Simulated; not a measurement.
# K12Hg3P6, a composed functional: a self-consistent calculation at fixed positions

Program: an electronic-structure code (development build), plane waves with its own PAW datasets. The cell is a slab in vacuum. It was generated, and needn't be a real material.

## Input

Lengths are in Å, energies in eV and positions fractional. Keys for the starting density, mixing and convergence are left out.

```yaml
crystal:
  lattice:
    - [5.791175, 0.0, 0.0]
    - [2.897816, -9.340992, 0.0]
    - [0.0, 0.0, 23.14098]
  atoms:
    - { symbol: K, position: [0.342824, 0.134522, 0.122735] }
    - { symbol: K, position: [0.898784, 0.017653, 0.331365] }
    - { symbol: K, position: [0.465179, 0.915473, 0.53376] }
    - { symbol: K, position: [0.053194, 0.772834, 0.16734] }
    - { symbol: K, position: [0.571923, 0.662158, 0.374436] }
    - { symbol: K, position: [0.116927, 0.564222, 0.59306] }
    - { symbol: Hg, position: [0.927784, 0.014332, 0.030673] }
    - { symbol: Hg, position: [0.470919, 0.893401, 0.245896] }
    - { symbol: Hg, position: [0.0386, 0.814023, 0.45795] }
    - { symbol: P, position: [0.803549, 0.249191, 0.046502] }
    - { symbol: P, position: [0.333668, 0.158033, 0.2651] }
    - { symbol: P, position: [0.901206, 0.063772, 0.483454] }
    - { symbol: P, position: [0.08074, 0.729502, 0.006602] }
    - { symbol: P, position: [0.600648, 0.615681, 0.22689] }
    - { symbol: P, position: [0.197552, 0.526213, 0.428594] }
    - { symbol: K, position: [0.659296, 0.589286, 0.076276] }
    - { symbol: K, position: [0.196019, 0.481898, 0.297091] }
    - { symbol: K, position: [0.718459, 0.410366, 0.501839] }
    - { symbol: K, position: [0.782409, 0.315388, 0.197012] }
    - { symbol: K, position: [0.336109, 0.180716, 0.411757] }
    - { symbol: K, position: [0.92703, 0.08484, 0.622146] }
kpoints:
  mp_grid: { grid: [3, 2, 1], shift: [0.5, 0.0, 0.0] }
magnetization:
  spin_polarized: false
scf:
  occupations: { method: fermi_dirac }
  lower_state_search: "off"
hamiltonian:
  pseudopotentials: { kind: paw }
  xc:
    exchange: { pbe: { weight: 1.0, kappa: 0.665, mu: 0.2401 } }
    correlation: pbe
basis:
  ecutwfc: 420
```

## Result

- Free energy: -64559.3262 eV per cell, -3074.2536 eV per atom (its zero depends on the PAW datasets)
- Energy extrapolated to zero smearing: -64559.1517 eV per cell
- Valence electrons: 198
- k-points at the start of the run: 4
- Spin: not polarised

Electrons near each atom are the smooth valence density's integral over a sphere (radii in Å: K 1.40, Hg 1.40, P 1.39). The spheres may overlap, only waves up to 11 Å⁻¹ are summed, and the values aren't ionic charges.

| Atom | Electrons |
|---|---|
| K 1 | 7.82 |
| K 2 | 7.82 |
| K 3 | 7.83 |
| K 4 | 7.81 |
| K 5 | 7.84 |
| K 6 | 7.80 |
| Hg 7 | 18.69 |
| Hg 8 | 18.60 |
| Hg 9 | 18.61 |
| P 10 | 4.43 |
| P 11 | 4.28 |
| P 12 | 4.36 |
| P 13 | 3.98 |
| P 14 | 4.24 |
| P 15 | 4.20 |
| K 16 | 7.81 |
| K 17 | 7.86 |
| K 18 | 7.83 |
| K 19 | 7.85 |
| K 20 | 7.83 |
| K 21 | 7.81 |

Long-wave Fourier components of the smooth valence density, as its integral over the cell times exp(-iG·r), in electrons:

| h k l | d, Å | Re | Im |
|---|---|---|---|
| 0 0 1 | 23.141 | -28.9 | -83.4 |
| 0 0 2 | 11.570 | 28.9 | -16.8 |
| 0 1 0 | 9.341 | 34.3 | 20.9 |
| 0 1 1 | 8.662 | 18.5 | -24.4 |
| 0 1 -1 | 8.662 | -4.07 | -0.02 |
| 0 0 3 | 7.714 | -3.72 | -4.66 |
| 0 1 2 | 7.268 | 1.30 | -1.30 |
| 0 1 -2 | 7.268 | 17.5 | 9.79 |
| 0 1 3 | 5.948 | 5.70 | -9.43 |
| 0 1 -3 | 5.948 | 10.3 | -8.28 |
| 0 0 4 | 5.785 | 29.7 | -6.22 |
| 1 1 0 | 5.532 | 22.8 | 3.45 |
| 1 0 0 | 5.531 | 20.8 | 2.54 |
| 1 1 1 | 5.380 | -3.30 | -2.79 |

This state isn't known to be the ground state.
